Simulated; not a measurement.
# Au4Tl2Na2, PBE: a self-consistent calculation at fixed positions

Program: an electronic-structure code (development build), plane waves with its own PAW datasets. The cell is a known structure type with other elements put in, at an estimated volume. It was generated, and needn't be a real material.

## Input

Lengths are in Å, energies in eV and positions fractional. Keys for the starting density, mixing and convergence are left out.

```yaml
crystal:
  lattice:
    - [1.725702, 2.988999, 0.0]
    - [-1.725702, 2.988999, 0.0]
    - [0.0, 0.0, 15.257268]
  atoms:
    - { symbol: Au, position: [0.3333, 0.3334, 0.141] }
    - { symbol: Au, position: [0.6666, 0.6667, 0.641] }
    - { symbol: Au, position: [0.3333, 0.3334, 0.359] }
    - { symbol: Au, position: [0.6667, 0.6667, 0.859] }
    - { symbol: Tl, position: [0.0, 0.0, 0.25] }
    - { symbol: Tl, position: [0.0, 0.0, 0.75] }
    - { symbol: Na, position: [0.0, 0.0, 0.0] }
    - { symbol: Na, position: [0.0, 0.0, 0.5] }
kpoints:
  mp_grid: { grid: [6, 6, 2], shift: [0.0, 0.0, 0.5] }
magnetization:
  spin_polarized: false
scf:
  occupations: { method: gaussian, width: 0.0226 }
  lower_state_search: "off"
hamiltonian:
  pseudopotentials: { kind: paw }
  xc: pbe
basis:
  ecutwfc: 420
```

## Result

- Free energy: -78454.9603 eV per cell, -9806.8700 eV per atom (its zero depends on the PAW datasets)
- Energy extrapolated to zero smearing: -78454.9593 eV per cell
- Valence electrons: 120
- k-points at the start of the run: 21
- Spin: not polarised

Electrons near each atom are the smooth valence density's integral over a sphere (radii in Å: Au 1.40, Tl 1.40, Na 1.40). The spheres may overlap, only waves up to 11 Å⁻¹ are summed, and the values aren't ionic charges.

| Atom | Electrons |
|---|---|
| Au 1 | 18.01 |
| Au 2 | 18.01 |
| Au 3 | 18.01 |
| Au 4 | 18.01 |
| Tl 5 | 11.78 |
| Tl 6 | 11.78 |
| Na 7 | 8.42 |
| Na 8 | 8.42 |

Long-wave Fourier components of the smooth valence density, as its integral over the cell times exp(-iG·r), in electrons:

| h k l | d, Å | Re | Im |
|---|---|---|---|
| 0 0 2 | 7.629 | -20.3 | 0.00 |
| 0 0 4 | 3.814 | -19.9 | 0.00 |
| 0 1 0 | 2.989 | 3.67 | 0.01 |
| 1 0 0 | 2.989 | 3.68 | 0.00 |
| 1 1 0 | 2.989 | 3.68 | 0.00 |
| 0 1 1 | 2.933 | -30.8 | 0.01 |
| 0 1 -1 | 2.933 | 30.8 | -0.01 |
| 1 0 1 | 2.933 | -30.8 | 0.00 |
| 1 0 -1 | 2.933 | 30.8 | 0.01 |
| 1 1 1 | 2.933 | 30.8 | 0.00 |
| 1 1 -1 | 2.933 | -30.8 | 0.01 |
| 0 1 2 | 2.783 | 4.61 | 0.00 |
| 0 1 -2 | 2.783 | 4.61 | 0.00 |
| 1 0 2 | 2.783 | 4.61 | 0.01 |

This state isn't known to be the ground state.
